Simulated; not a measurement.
# NiCs2F6, PBE: a self-consistent calculation at fixed positions

Program: an electronic-structure code (development build), plane waves with its own PAW datasets. The cell is a known structure type with other elements put in, then strained and with its atoms displaced. It was generated, and needn't be a real material.

## Input

Lengths are in Å, energies in eV and positions fractional. Keys for the starting density, mixing and convergence are left out.

```yaml
crystal:
  lattice:
    - [6.165974, -0.085448, -0.023967]
    - [-3.156987, 5.493645, 0.112627]
    - [-0.01923, 0.093245, 4.926743]
  atoms:
    - { symbol: Ni, position: [0.996195, 0.015956, 0.455557] }
    - { symbol: Cs, position: [0.682988, 0.327556, 0.226734] }
    - { symbol: Cs, position: [0.316926, 0.646168, 0.805057] }
    - { symbol: F, position: [0.126893, 0.291751, 0.271238] }
    - { symbol: F, position: [0.735085, 0.886106, 0.276827] }
    - { symbol: F, position: [0.153827, 0.849771, 0.273225] }
    - { symbol: F, position: [0.300952, 0.137053, 0.6834] }
    - { symbol: F, position: [0.876235, 0.727594, 0.712428] }
    - { symbol: F, position: [0.80397, 0.134171, 0.726149] }
kpoints:
  mp_grid: { grid: [4, 4, 4], shift: [0.0, 0.5, 0.5] }
magnetization:
  spin_polarized: false
scf:
  occupations: { method: fermi_dirac }
  lower_state_search: "off"
hamiltonian:
  pseudopotentials: { kind: paw }
  xc: pbe
basis:
  ecutwfc: 420
```

## Result

- Free energy: -22032.9668 eV per cell, -2448.1074 eV per atom (its zero depends on the PAW datasets)
- Energy extrapolated to zero smearing: -22032.9347 eV per cell
- Valence electrons: 78
- k-points at the start of the run: 32
- Spin: not polarised

Electrons near each atom are the smooth valence density's integral over a sphere (radii in Å: Ni 1.38, Cs 1.40, F 0.96). The spheres may overlap, only waves up to 11 Å⁻¹ are summed, and the values aren't ionic charges.

| Atom | Electrons |
|---|---|
| Ni 1 | 18.84 |
| Cs 2 | 6.70 |
| Cs 3 | 6.69 |
| F 4 | 6.71 |
| F 5 | 6.76 |
| F 6 | 6.59 |
| F 7 | 6.61 |
| F 8 | 6.60 |
| F 9 | 6.57 |

Long-wave Fourier components of the smooth valence density, as the integral over the cell of the density times exp(-iG·r), in electrons:

| h k l | d, Å | Re | Im |
|---|---|---|---|
| 0 1 0 | 5.447 | 24.1 | -2.28 |
| 1 -1 0 | 5.428 | 18.2 | 2.07 |
| 1 0 0 | 5.303 | 23.4 | 1.40 |
| 0 0 1 | 4.924 | -20.2 | -5.03 |
| 0 1 1 | 3.722 | -19.6 | -1.56 |
| 1 -1 -1 | 3.693 | -19.2 | 5.13 |
| 1 0 1 | 3.630 | -16.2 | -6.69 |
| 1 -1 1 | 3.603 | -14.6 | -3.46 |
| 1 0 -1 | 3.587 | -15.5 | 6.08 |
| 0 1 -1 | 3.587 | -16.3 | 6.50 |
| 1 -2 0 | 3.167 | 9.53 | 0.77 |
| 1 1 0 | 3.092 | 11.9 | 3.85 |
| 2 -1 0 | 3.082 | 9.28 | 1.13 |
| 0 2 0 | 2.723 | -1.29 | -1.88 |

This state isn't known to be the ground state. Spin polarisation was switched off, and a magnetic state may lie much lower.
